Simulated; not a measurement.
# Al2W2O8, PBE: a self-consistent calculation at fixed positions

Program: an electronic-structure code (development build), plane waves with its own PAW datasets. The cell is strained, with displaced atoms. It was generated, and needn't be a real material.

## Input

Lengths are in Å, energies in eV and positions fractional. Keys for the starting density, mixing and convergence are left out.

```yaml
crystal:
  lattice:
    - [4.644067, 2.887006, 0.025643]
    - [4.575972, -2.778758, -0.022948]
    - [0.183123, -0.03648, -4.565905]
  atoms:
    - { symbol: Al, position: [0.265008, 0.245908, 0.506359] }
    - { symbol: Al, position: [0.753957, 0.736393, 0.489451] }
    - { symbol: W, position: [0.761224, 0.242238, 0.006481] }
    - { symbol: W, position: [0.235375, 0.767869, 0.015953] }
    - { symbol: O, position: [0.38857, 0.904433, 0.70914] }
    - { symbol: O, position: [0.086872, 0.595893, 0.276907] }
    - { symbol: O, position: [0.605315, 0.090101, 0.298263] }
    - { symbol: O, position: [0.914364, 0.392198, 0.695725] }
    - { symbol: O, position: [0.112383, 0.12519, 0.222035] }
    - { symbol: O, position: [0.886693, 0.896639, 0.786373] }
    - { symbol: O, position: [0.386953, 0.408904, 0.808006] }
    - { symbol: O, position: [0.598795, 0.609636, 0.194175] }
kpoints:
  mp_grid: { grid: [4, 4, 4], shift: [0.0, 0.0, 0.5] }
magnetization:
  spin_polarized: false
scf:
  occupations: { method: fermi_dirac }
  lower_state_search: "off"
hamiltonian:
  pseudopotentials: { kind: paw }
  xc: pbe
basis:
  ecutwfc: 420
```

## Result

- Free energy: -26393.1803 eV per cell, -2199.4317 eV per atom (its zero depends on the PAW datasets)
- Energy extrapolated to zero smearing: -26393.1753 eV per cell
- Valence electrons: 82
- k-points at the start of the run: 32
- Spin: not polarised

Electrons near each atom are the smooth valence density's integral over a sphere (radii in Å: Al 1.40, W 1.40, O 0.95). The spheres may overlap, only waves up to 11 Å⁻¹ are summed, and the values aren't ionic charges.

| Atom | Electrons |
|---|---|
| Al 1 | 3.83 |
| Al 2 | 3.65 |
| W 3 | 13.23 |
| W 4 | 13.47 |
| O 5 | 5.86 |
| O 6 | 5.89 |
| O 7 | 5.87 |
| O 8 | 5.85 |
| O 9 | 5.84 |
| O 10 | 5.81 |
| O 11 | 5.81 |
| O 12 | 5.87 |

Long-wave Fourier components of the smooth valence density, as its integral over the cell times exp(-iG·r), in electrons:

| h k l | d, Å | Re | Im |
|---|---|---|---|
| 1 0 0 | 4.878 | 2.23 | -0.55 |
| 0 1 0 | 4.773 | 1.40 | -0.29 |
| 1 1 0 | 4.605 | 14.6 | -0.82 |
| 0 0 1 | 4.566 | 17.7 | -1.63 |
| 0 1 1 | 3.359 | -0.07 | 1.07 |
| 1 0 1 | 3.344 | 0.27 | -0.45 |
| 1 0 -1 | 3.322 | 0.12 | -0.45 |
| 1 1 1 | 3.309 | 19.2 | 0.83 |
| 0 1 -1 | 3.243 | -0.28 | 0.45 |
| 1 1 -1 | 3.179 | 19.6 | 0.27 |
| 1 -1 0 | 2.832 | -12.6 | 1.19 |
| 2 1 0 | 2.727 | -1.95 | 0.24 |
| 1 2 0 | 2.672 | -0.29 | 0.35 |
| 2 0 0 | 2.439 | -2.87 | -0.01 |

This state isn't known to be the ground state.
